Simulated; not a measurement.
# Ge2TmAu2, r2SCAN +U: a self-consistent calculation at fixed positions

Program: an electronic-structure code (development build), plane waves with its own PAW datasets. The cell is a known structure type with other elements put in, then strained and with its atoms displaced. It was generated, and needn't be a real material.

## Input

Lengths are in Å, energies in eV and positions fractional. Keys for the starting density, mixing and convergence are left out.

```yaml
crystal:
  lattice:
    - [-0.065668, 4.168156, -0.117967]
    - [4.198087, -0.065668, 0.12239]
    - [1.903987, 2.207605, -5.625895]
  atoms:
    - { symbol: Ge, position: [0.365471, 0.429292, 0.291367] }
    - { symbol: Ge, position: [0.65212, 0.646325, 0.761538] }
    - { symbol: Tm, position: [0.910612, 0.005391, 0.036407] }
    - { symbol: Au, position: [0.76084, 0.170586, 0.506128] }
    - { symbol: Au, position: [0.202576, 0.785874, 0.471099] }
kpoints:
  mp_grid: { grid: [5, 5, 3], shift: [0.0, 0.5, 0.0] }
magnetization:
  spin_polarized: false
scf:
  occupations: { method: fermi_dirac }
hamiltonian:
  pseudopotentials: { kind: paw }
  xc: r2scan
  hubbard:
    projectors: all-electron-ortho-atomic
    sites: [{ species: Tm, l: f, u_eff: 3.57 }]
basis:
  ecutwfc: 500
```

## Result

- Free energy: -47852.5823 eV per cell, -9570.5165 eV per atom (its zero depends on the PAW datasets)
- Energy extrapolated to zero smearing: -47852.5015 eV per cell
- Valence electrons: 89
- k-points at the start of the run: 38
- Spin: not polarised

Electrons near each atom are the smooth valence density's integral over a sphere (radii in Å: Ge 1.40, Tm 1.40, Au 1.40). The spheres may overlap, only waves up to 11 Å⁻¹ are summed, and the values aren't ionic charges.

| Atom | Electrons |
|---|---|
| Ge 1 | 13.77 |
| Ge 2 | 13.38 |
| Tm 3 | 20.82 |
| Au 4 | 18.33 |
| Au 5 | 18.57 |

Eigenvalues of the Hubbard occupation matrices (for one spin):

- Tm 3 4f: 0.38 1.00 1.00 1.00 1.00 1.00 1.00

Long-wave Fourier components of the smooth valence density, as its integral over the cell times exp(-iG·r), in electrons:

| h k l | d, Å | Re | Im |
|---|---|---|---|
| 0 0 1 | 5.615 | -15.1 | -6.52 |
| 0 1 0 | 4.002 | 11.3 | 4.86 |
| 1 0 1 | 3.974 | -6.69 | 7.91 |
| 0 1 1 | 3.856 | -0.85 | -1.33 |
| 1 0 0 | 3.835 | 6.45 | 10.9 |
| 1 -1 0 | 2.997 | 11.6 | 12.8 |
| 1 1 1 | 2.911 | 10.1 | -11.1 |
| 0 1 -1 | 2.874 | 18.0 | 1.41 |
| 1 0 2 | 2.862 | 37.0 | -1.50 |
| 0 0 2 | 2.807 | 17.5 | 2.35 |
| 1 -1 1 | 2.736 | 33.3 | 6.16 |
| 0 1 2 | 2.716 | 29.4 | -14.8 |
| 1 0 -1 | 2.710 | 23.9 | 12.2 |
| 1 1 0 | 2.586 | 31.5 | 12.3 |

This state isn't known to be the ground state.
